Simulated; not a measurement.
# LaBi2F4I, PBE: a self-consistent calculation at fixed positions

Program: an electronic-structure code (development build), plane waves with its own PAW datasets. The cell is a known structure type with other elements put in, at an estimated volume. It was generated, and needn't be a real material.

## Input

Lengths are in Å, energies in eV and positions fractional. Keys for the starting density, mixing and convergence are left out.

```yaml
crystal:
  lattice:
    - [4.169661, 0.0, 0.0]
    - [0.0, 4.169661, 0.0]
    - [0.0, 0.0, 10.063045]
  atoms:
    - { symbol: La, position: [0.0, 0.0, 0.0] }
    - { symbol: Bi, position: [0.5, 0.5, 0.7344] }
    - { symbol: Bi, position: [0.5, 0.5, 0.2656] }
    - { symbol: F, position: [0.5, 0.0, 0.847] }
    - { symbol: F, position: [0.0, 0.5, 0.847] }
    - { symbol: F, position: [0.5, 0.0, 0.153] }
    - { symbol: F, position: [0.0, 0.5, 0.153] }
    - { symbol: I, position: [0.0, 0.0, 0.5] }
kpoints:
  mp_grid: { grid: [4, 4, 2], shift: [0.5, 0.5, 0.0] }
magnetization:
  spin_polarized: false
scf:
  occupations: { method: fermi_dirac }
  lower_state_search: "off"
hamiltonian:
  pseudopotentials: { kind: paw }
  xc: pbe
basis:
  ecutwfc: 420
```

## Result

- Free energy: -41792.1056 eV per cell, -5224.0132 eV per atom (its zero depends on the PAW datasets)
- Energy extrapolated to zero smearing: -41792.0149 eV per cell
- Valence electrons: 86
- k-points at the start of the run: 6
- Spin: not polarised

Electrons near each atom are the smooth valence density's integral over a sphere (radii in Å: La 1.40, Bi 1.40, F 0.96, I 1.40). The spheres may overlap, only waves up to 11 Å⁻¹ are summed, and the values aren't ionic charges.

| Atom | Electrons |
|---|---|
| La 1 | 8.09 |
| Bi 2 | 12.66 |
| Bi 3 | 12.66 |
| F 4 | 6.71 |
| F 5 | 6.71 |
| F 6 | 6.71 |
| F 7 | 6.71 |
| I 8 | 15.00 |

Long-wave Fourier components of the smooth valence density, as its integral over the cell times exp(-iG·r), in electrons:

| h k l | d, Å | Re | Im |
|---|---|---|---|
| 0 0 1 | 10.063 | 6.53 | 0.00 |
| 0 0 2 | 5.032 | -10.1 | 0.00 |
| 0 1 0 | 4.170 | -2.02 | 0.00 |
| 1 0 0 | 4.170 | -2.02 | 0.00 |
| 0 1 1 | 3.852 | -4.70 | 0.00 |
| 0 1 -1 | 3.852 | -4.70 | 0.00 |
| 1 0 1 | 3.852 | -4.70 | 0.00 |
| 1 0 -1 | 3.852 | -4.70 | 0.00 |
| 0 0 3 | 3.354 | -23.3 | 0.00 |
| 0 1 2 | 3.211 | 31.5 | 0.00 |
| 0 1 -2 | 3.211 | 31.5 | 0.00 |
| 1 0 2 | 3.211 | 31.5 | 0.00 |
| 1 0 -2 | 3.211 | 31.5 | 0.00 |
| 1 1 0 | 2.948 | 7.72 | 0.00 |

This state isn't known to be the ground state.
